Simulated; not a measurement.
# La2H4, r2SCAN50: a self-consistent calculation at fixed positions

Program: an electronic-structure code (development build), plane waves with its own PAW datasets. The cell is strained, with displaced atoms. It was generated, and needn't be a real material.

## Input

Lengths are in Å, energies in eV and positions fractional. Keys for the starting density, mixing and convergence are left out.

```yaml
crystal:
  lattice:
    - [-2.843031, 0.050483, 2.826112]
    - [2.842295, 0.023569, 2.825377]
    - [-0.026914, 5.613225, 0.074053]
  atoms:
    - { symbol: La, position: [0.993438, 0.01062, 0.988274] }
    - { symbol: La, position: [0.466447, 0.51533, 0.483891] }
    - { symbol: H, position: [0.015753, 0.449419, 0.237827] }
    - { symbol: H, position: [0.534265, 0.006204, 0.731996] }
    - { symbol: H, position: [0.965561, 0.495459, 0.742775] }
    - { symbol: H, position: [0.486321, 0.997974, 0.27061] }
kpoints:
  mp_grid: { grid: [3, 3, 2], shift: [0, 0, 0] }
magnetization:
  spin_polarized: false
scf:
  occupations: { method: fermi_dirac }
hamiltonian:
  pseudopotentials: { kind: paw }
  xc: r2scan50
basis:
  ecutwfc: 500
```

## Result

The hybrid ran on the mesh above. Its free energy and density were then corrected to a 5×5×3 mesh, by adding the change that an r2SCAN run showed between the two meshes.

- Free energy: -12597.5700 eV per cell, -2099.5950 eV per atom (its zero depends on the PAW datasets)
- Valence electrons: 26
- k-points at the start of the run: 10
- Spin: not polarised

Electrons near each atom are the smooth valence density's integral over a sphere (radii in Å: La 1.40, H 0.66). The spheres may overlap, only waves up to 11 Å⁻¹ are summed, and the values aren't ionic charges.

| Atom | Electrons |
|---|---|
| La 1 | 8.09 |
| La 2 | 8.10 |
| H 3 | 0.69 |
| H 4 | 0.68 |
| H 5 | 0.68 |
| H 6 | 0.69 |

Long-wave Fourier components of the smooth valence density, as its integral over the cell times exp(-iG·r), in electrons:

| h k l | d, Å | Re | Im |
|---|---|---|---|
| 0 0 1 | 5.612 | -0.17 | -0.21 |
| 1 0 0 | 4.008 | 0.09 | -0.77 |
| 0 1 0 | 4.007 | 0.03 | -0.17 |
| 1 0 1 | 3.301 | 8.54 | 1.87 |
| 0 1 1 | 3.280 | 8.55 | 0.01 |
| 0 1 -1 | 3.243 | 8.68 | -1.44 |
| 1 0 -1 | 3.223 | 9.45 | 0.31 |
| 1 -1 0 | 2.843 | 4.13 | 1.75 |
| 1 1 0 | 2.825 | 4.20 | 0.08 |
| 0 0 2 | 2.806 | 4.03 | 1.08 |
| 1 1 1 | 2.550 | -0.02 | -0.45 |
| 1 -1 1 | 2.546 | 0.58 | -0.67 |
| 1 -1 -1 | 2.526 | -0.03 | -0.41 |
| 1 1 -1 | 2.497 | 0.36 | -0.37 |

This state isn't known to be the ground state.
